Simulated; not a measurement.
# NaLaSe2, a composed functional: a self-consistent calculation at fixed positions

Program: an electronic-structure code (development build), plane waves with its own PAW datasets. The cell is a known structure type with other elements put in, at an estimated volume. It was generated, and needn't be a real material.

## Input

Lengths are in Å, energies in eV and positions fractional. Keys for the starting density, mixing and convergence are left out.

```yaml
crystal:
  lattice:
    - [4.129464, 0.0, 0.0]
    - [-2.064732, 3.576221, 0.0]
    - [-2.064732, 1.192074, 7.347358]
  atoms:
    - { symbol: Na, position: [0.0, 0.0, 0.0] }
    - { symbol: La, position: [0.5, 0.5, 0.5] }
    - { symbol: Se, position: [0.2401, 0.7599, 0.7203] }
    - { symbol: Se, position: [0.7599, 0.2401, 0.2797] }
kpoints:
  mp_grid: { grid: [5, 5, 3], shift: [0.0, 0.0, 0.5] }
magnetization:
  spin_polarized: false
scf:
  occupations: { method: fermi_dirac }
  lower_state_search: "off"
hamiltonian:
  pseudopotentials: { kind: paw }
  xc: { exchange: pbe, correlation: pbe }
basis:
  ecutwfc: 420
```

## Result

- Free energy: -18681.2578 eV per cell, -4670.3144 eV per atom (its zero depends on the PAW datasets)
- Energy extrapolated to zero smearing: -18681.2578 eV per cell
- Valence electrons: 52
- k-points at the start of the run: 24
- Spin: not polarised

Electrons near each atom are the smooth valence density's integral over a sphere (radii in Å: Na 1.40, La 1.40, Se 1.40). The spheres may overlap, only waves up to 11 Å⁻¹ are summed, and the values aren't ionic charges.

| Atom | Electrons |
|---|---|
| Na 1 | 8.24 |
| La 2 | 8.29 |
| Se 3 | 15.17 |
| Se 4 | 15.17 |

Long-wave Fourier components of the smooth valence density, as the integral over the cell of the density times exp(-iG·r), in electrons:

| h k l | d, Å | Re | Im |
|---|---|---|---|
| 0 0 1 | 7.347 | -6.22 | 0.00 |
| 0 0 2 | 3.674 | -10.4 | 0.00 |
| 0 1 0 | 3.530 | 3.46 | 0.00 |
| 1 0 0 | 3.530 | 3.46 | 0.00 |
| 1 -1 -1 | 3.530 | 3.46 | 0.00 |
| 0 1 1 | 3.402 | -11.6 | 0.00 |
| 1 0 -1 | 3.402 | -11.6 | 0.00 |
| 1 -1 0 | 3.402 | -11.6 | 0.00 |
| 0 1 -1 | 3.000 | 31.9 | 0.00 |
| 1 0 1 | 3.000 | 31.9 | 0.00 |
| 1 -1 -2 | 3.000 | 31.9 | 0.00 |
| 0 1 2 | 2.777 | 9.31 | 0.00 |
| 1 -1 1 | 2.777 | 9.31 | 0.00 |
| 1 0 -2 | 2.777 | 9.31 | 0.00 |

This state isn't known to be the ground state.
